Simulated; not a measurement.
# LaBAl2Ru2, PBEsol: a self-consistent calculation at fixed positions

Program: an electronic-structure code (development build), plane waves with its own PAW datasets. The cell is strained, with displaced atoms. It was generated, and needn't be a real material.

## Input

Lengths are in Å, energies in eV and positions fractional. Keys for the starting density, mixing and convergence are left out.

```yaml
crystal:
  lattice:
    - [4.374748, -0.004374, 0.000793]
    - [-0.004374, 4.055516, -0.02207]
    - [0.001066, -0.029675, 5.684014]
  atoms:
    - { symbol: La, position: [0.023213, 0.989145, 0.49939] }
    - { symbol: B, position: [0.042648, 0.99219, 0.993996] }
    - { symbol: Al, position: [0.511621, 0.500833, 0.229732] }
    - { symbol: Al, position: [0.524073, 0.513993, 0.774207] }
    - { symbol: Ru, position: [0.011969, 0.523598, 0.025848] }
    - { symbol: Ru, position: [0.478512, 0.014596, 0.049005] }
kpoints:
  mp_grid: { grid: [4, 5, 3], shift: [0.0, 0.0, 0.5] }
magnetization:
  spin_polarized: false
scf:
  occupations: { method: fermi_dirac, width: 0.0298 }
  lower_state_search: "off"
hamiltonian:
  pseudopotentials: { kind: paw }
  xc: pbesol
basis:
  ecutwfc: 420
```

## Result

- Free energy: -18998.2605 eV per cell, -3166.3767 eV per atom (its zero depends on the PAW datasets)
- Energy extrapolated to zero smearing: -18998.2575 eV per cell
- Valence electrons: 52
- k-points at the start of the run: 31
- Spin: not polarised

Electrons near each atom are the smooth valence density's integral over a sphere (radii in Å: La 1.40, B 1.15, Al 1.40, Ru 1.40). The spheres may overlap, only waves up to 11 Å⁻¹ are summed, and the values aren't ionic charges.

| Atom | Electrons |
|---|---|
| La 1 | 8.21 |
| B 2 | 3.32 |
| Al 3 | 2.91 |
| Al 4 | 2.30 |
| Ru 5 | 15.62 |
| Ru 6 | 15.69 |

Long-wave Fourier components of the smooth valence density, as its integral over the cell times exp(-iG·r), in electrons:

| h k l | d, Å | Re | Im |
|---|---|---|---|
| 0 0 1 | 5.684 | 21.7 | -6.41 |
| 1 0 0 | 4.375 | 5.71 | -3.82 |
| 0 1 0 | 4.055 | 5.61 | 1.32 |
| 1 0 1 | 3.467 | -3.80 | -0.30 |
| 1 0 -1 | 3.466 | -2.52 | -3.55 |
| 0 1 -1 | 3.318 | -3.51 | 1.86 |
| 0 1 1 | 3.285 | -3.67 | -1.05 |
| 1 -1 0 | 2.977 | -12.9 | -4.30 |
| 1 1 0 | 2.971 | -12.8 | 0.94 |
| 0 0 2 | 2.842 | 20.1 | -8.07 |
| 1 -1 1 | 2.646 | -18.9 | 1.68 |
| 1 1 -1 | 2.641 | -18.4 | -2.41 |
| 1 -1 -1 | 2.629 | -17.3 | -6.06 |
| 1 1 1 | 2.625 | -17.8 | 5.37 |

This state isn't known to be the ground state.
